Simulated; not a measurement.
# Zn4Ce4CdTiO3, PBE: a self-consistent calculation at fixed positions

Program: an electronic-structure code (development build), plane waves with its own PAW datasets. The cell is a stack of two films. It was generated, and needn't be a real material.

## Input

Lengths are in Å, energies in eV and positions fractional. Keys for the starting density, mixing and convergence are left out.

```yaml
crystal:
  lattice:
    - [3.723809, 0.07155, 0.112301]
    - [0.07155, 3.389445, -0.037396]
    - [0.58195, -0.193786, 19.451698]
  atoms:
    - { symbol: Zn, position: [0.282424, 0.690718, 0.145242] }
    - { symbol: Zn, position: [0.276115, 0.686051, 0.325156] }
    - { symbol: Zn, position: [0.288086, 0.69705, 0.525321] }
    - { symbol: Zn, position: [0.237489, 0.656044, 0.705817] }
    - { symbol: Ce, position: [0.774856, 0.214179, 0.048594] }
    - { symbol: Ce, position: [0.752718, 0.170759, 0.23821] }
    - { symbol: Ce, position: [0.792506, 0.144395, 0.423602] }
    - { symbol: Ce, position: [0.754238, 0.128501, 0.612866] }
    - { symbol: Cd, position: [0.073606, 0.001644, 0.924708] }
    - { symbol: Ti, position: [0.580743, 0.541015, 0.83415] }
    - { symbol: O, position: [0.599135, 0.000438, 0.924347] }
    - { symbol: O, position: [0.012089, 0.532358, 0.93816] }
    - { symbol: O, position: [0.036037, 0.915565, 0.82744] }
kpoints:
  mp_grid: { grid: [5, 5, 1], shift: [0.5, 0.5, 0.0] }
magnetization:
  spin_polarized: false
scf:
  occupations: { method: fermi_dirac, width: 0.0213 }
  lower_state_search: "off"
hamiltonian:
  pseudopotentials: { kind: paw }
  xc: pbe
total_charge: -1
basis:
  ecutwfc: 420
```

## Result

- Free energy: -52012.9527 eV per cell, -4000.9964 eV per atom (its zero depends on the PAW datasets)
- Energy extrapolated to zero smearing: -52012.9349 eV per cell
- Valence electrons: 147
- k-points at the start of the run: 13
- Spin: not polarised

Electrons near each atom are the smooth valence density's integral over a sphere (radii in Å: Zn 1.40, Ce 1.40, Cd 1.40, Ti 1.40, O 0.95). The spheres may overlap, only waves up to 11 Å⁻¹ are summed, and the values aren't ionic charges.

| Atom | Electrons |
|---|---|
| Zn 1 | 11.34 |
| Zn 2 | 11.37 |
| Zn 3 | 11.34 |
| Zn 4 | 11.15 |
| Ce 5 | 9.50 |
| Ce 6 | 9.49 |
| Ce 7 | 9.45 |
| Ce 8 | 9.48 |
| Cd 9 | 21.57 |
| Ti 10 | 10.61 |
| O 11 | 5.89 |
| O 12 | 6.13 |
| O 13 | 5.68 |

Long-wave Fourier components of the smooth valence density, as its integral over the cell times exp(-iG·r), in electrons:

| h k l | d, Å | Re | Im |
|---|---|---|---|
| 0 0 1 | 19.422 | 16.8 | 9.82 |
| 0 0 2 | 9.711 | 7.38 | 17.8 |
| 0 0 3 | 6.474 | -3.70 | 23.6 |
| 0 0 4 | 4.855 | -13.2 | 11.5 |
| 0 0 5 | 3.884 | -19.9 | 13.0 |
| 1 0 0 | 3.716 | 9.91 | -13.7 |
| 1 0 1 | 3.692 | 13.5 | 10.6 |
| 1 0 -1 | 3.610 | 11.5 | -2.06 |
| 1 0 2 | 3.543 | 7.04 | 16.3 |
| 1 0 -2 | 3.403 | 12.8 | -4.01 |
| 0 1 0 | 3.387 | 7.26 | 19.7 |
| 0 1 -1 | 3.349 | 14.6 | -7.30 |
| 0 1 1 | 3.324 | 5.86 | -2.32 |
| 1 0 3 | 3.311 | 7.67 | 10.9 |

This state isn't known to be the ground state.
